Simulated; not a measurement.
# Pd6Yb2P6, r2SCAN: a self-consistent calculation at fixed positions

Program: an electronic-structure code (development build), plane waves with its own PAW datasets. The cell is a known structure type with other elements put in, at an estimated volume. It was generated, and needn't be a real material.

## Input

Lengths are in Å, energies in eV and positions fractional. Keys for the starting density, mixing and convergence are left out.

```yaml
crystal:
  lattice:
    - [3.858319, 0.0, 0.0]
    - [-1.92916, 3.341404, 0.0]
    - [0.0, 0.0, 18.904408]
  atoms:
    - { symbol: Pd, position: [0.3333, 0.6667, 0.12724] }
    - { symbol: Pd, position: [0.6666, 0.3333, 0.62724] }
    - { symbol: Pd, position: [0.3333, 0.6667, 0.37276] }
    - { symbol: Pd, position: [0.6667, 0.3334, 0.87276] }
    - { symbol: Yb, position: [0.0, 0.0, 0.0] }
    - { symbol: Yb, position: [0.0, 0.0, 0.5] }
    - { symbol: P, position: [0.3333, 0.6667, 0.57775] }
    - { symbol: P, position: [0.6666, 0.3333, 0.07775] }
    - { symbol: P, position: [0.3333, 0.6667, 0.92225] }
    - { symbol: P, position: [0.6667, 0.3334, 0.42225] }
    - { symbol: Pd, position: [0.3333, 0.6667, 0.75] }
    - { symbol: Pd, position: [0.6666, 0.3333, 0.25] }
    - { symbol: P, position: [0.3333, 0.6667, 0.25] }
    - { symbol: P, position: [0.6666, 0.3333, 0.75] }
kpoints:
  mp_grid: { grid: [5, 5, 1], shift: [0.0, 0.0, 0.5] }
magnetization:
  spin_polarized: false
scf:
  occupations: { method: cold, width: 0.0112 }
  lower_state_search: standard
hamiltonian:
  pseudopotentials: { kind: paw }
  xc: r2scan
basis:
  ecutwfc: 500
```

## Result

- Free energy: -74088.1560 eV per cell, -5292.0111 eV per atom (its zero depends on the PAW datasets)
- Energy extrapolated to zero smearing: -74088.1554 eV per cell
- Valence electrons: 186
- k-points at the start of the run: 13
- Spin: not polarised

Electrons near each atom are the smooth valence density's integral over a sphere (radii in Å: Pd 1.40, Yb 1.40, P 1.39). The spheres may overlap, only waves up to 11 Å⁻¹ are summed, and the values aren't ionic charges.

| Atom | Electrons |
|---|---|
| Pd 1 | 17.48 |
| Pd 2 | 17.49 |
| Pd 3 | 17.49 |
| Pd 4 | 17.48 |
| Yb 5 | 22.32 |
| Yb 6 | 22.32 |
| P 7 | 4.83 |
| P 8 | 4.83 |
| P 9 | 4.83 |
| P 10 | 4.83 |
| Pd 11 | 17.64 |
| Pd 12 | 17.64 |
| P 13 | 5.37 |
| P 14 | 5.37 |

Long-wave Fourier components of the smooth valence density, as its integral over the cell times exp(-iG·r), in electrons:

| h k l | d, Å | Re | Im |
|---|---|---|---|
| 0 0 2 | 9.452 | 10.7 | 0.00 |
| 0 0 4 | 4.726 | 12.1 | 0.00 |
| 0 1 0 | 3.341 | -9.25 | 0.00 |
| 1 -1 0 | 3.341 | -9.27 | -0.01 |
| 1 0 0 | 3.341 | -9.26 | -0.01 |
| 0 1 1 | 3.290 | 9.48 | 0.00 |
| 0 1 -1 | 3.290 | -9.49 | 0.01 |
| 1 -1 1 | 3.290 | 9.49 | 0.00 |
| 1 -1 -1 | 3.290 | -9.49 | 0.00 |
| 1 0 1 | 3.290 | -9.49 | 0.00 |
| 1 0 -1 | 3.290 | 9.49 | 0.00 |
| 0 0 6 | 3.151 | 2.37 | 0.00 |
| 0 1 2 | 3.150 | 46.1 | -0.01 |
| 0 1 -2 | 3.150 | 46.2 | 0.01 |

This state isn't known to be the ground state.
